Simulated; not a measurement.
# Co2F4, BLYP: a self-consistent calculation at fixed positions

Program: an electronic-structure code (development build), plane waves with its own PAW datasets. The cell is a known structure type with other elements put in, then strained and with its atoms displaced. It was generated, and needn't be a real material.

## Input

Lengths are in Å, energies in eV and positions fractional. Keys for the starting density, mixing and convergence are left out.

```yaml
crystal:
  lattice:
    - [4.672101, 0.053483, -0.036676]
    - [0.053483, 4.725064, 0.002219]
    - [-0.024323, 0.001471, 3.070845]
  atoms:
    - { symbol: Co, position: [0.000415, 0.987124, 0.00063] }
    - { symbol: Co, position: [0.506489, 0.521677, 0.501222] }
    - { symbol: F, position: [0.316546, 0.287538, 0.008025] }
    - { symbol: F, position: [0.197039, 0.791032, 0.476601] }
    - { symbol: F, position: [0.689884, 0.696098, 0.98687] }
    - { symbol: F, position: [0.812584, 0.20059, 0.486648] }
kpoints:
  mp_grid: { grid: [4, 4, 6], shift: [0.5, 0.0, 0.5] }
magnetization:
  spin_polarized: false
scf:
  occupations: { method: fermi_dirac }
  lower_state_search: "off"
hamiltonian:
  pseudopotentials: { kind: paw }
  xc: blyp
basis:
  ecutwfc: 420
```

## Result

- Free energy: -13510.1006 eV per cell, -2251.6834 eV per atom (its zero depends on the PAW datasets)
- Energy extrapolated to zero smearing: -13509.9998 eV per cell
- Valence electrons: 62
- k-points at the start of the run: 48
- Spin: not polarised

Electrons near each atom are the smooth valence density's integral over a sphere (radii in Å: Co 1.39, F 0.96). The spheres may overlap, only waves up to 11 Å⁻¹ are summed, and the values aren't ionic charges.

| Atom | Electrons |
|---|---|
| Co 1 | 16.67 |
| Co 2 | 16.83 |
| F 3 | 6.68 |
| F 4 | 6.73 |
| F 5 | 6.73 |
| F 6 | 6.70 |

Long-wave Fourier components of the smooth valence density, as the integral over the cell of the density times exp(-iG·r), in electrons:

| h k l | d, Å | Re | Im |
|---|---|---|---|
| 0 1 0 | 4.724 | 0.06 | 3.02 |
| 1 0 0 | 4.671 | -0.40 | 0.50 |
| 1 1 0 | 3.360 | 28.4 | -1.59 |
| 1 -1 0 | 3.284 | 28.0 | -0.13 |
| 0 0 1 | 3.071 | 0.06 | -1.05 |
| 1 0 -1 | 2.585 | 16.7 | 0.22 |
| 0 1 1 | 2.576 | 17.0 | -1.36 |
| 0 1 -1 | 2.573 | 17.7 | -0.30 |
| 1 0 1 | 2.547 | 14.7 | -0.94 |
| 0 2 0 | 2.362 | 5.75 | -2.41 |
| 2 0 0 | 2.335 | 8.38 | -0.28 |
| 1 1 -1 | 2.279 | -16.2 | 3.65 |
| 1 -1 -1 | 2.256 | 16.1 | -3.99 |
| 1 1 1 | 2.255 | -15.2 | 1.44 |

This state isn't known to be the ground state. Spin polarisation was switched off, and a magnetic state may lie much lower.
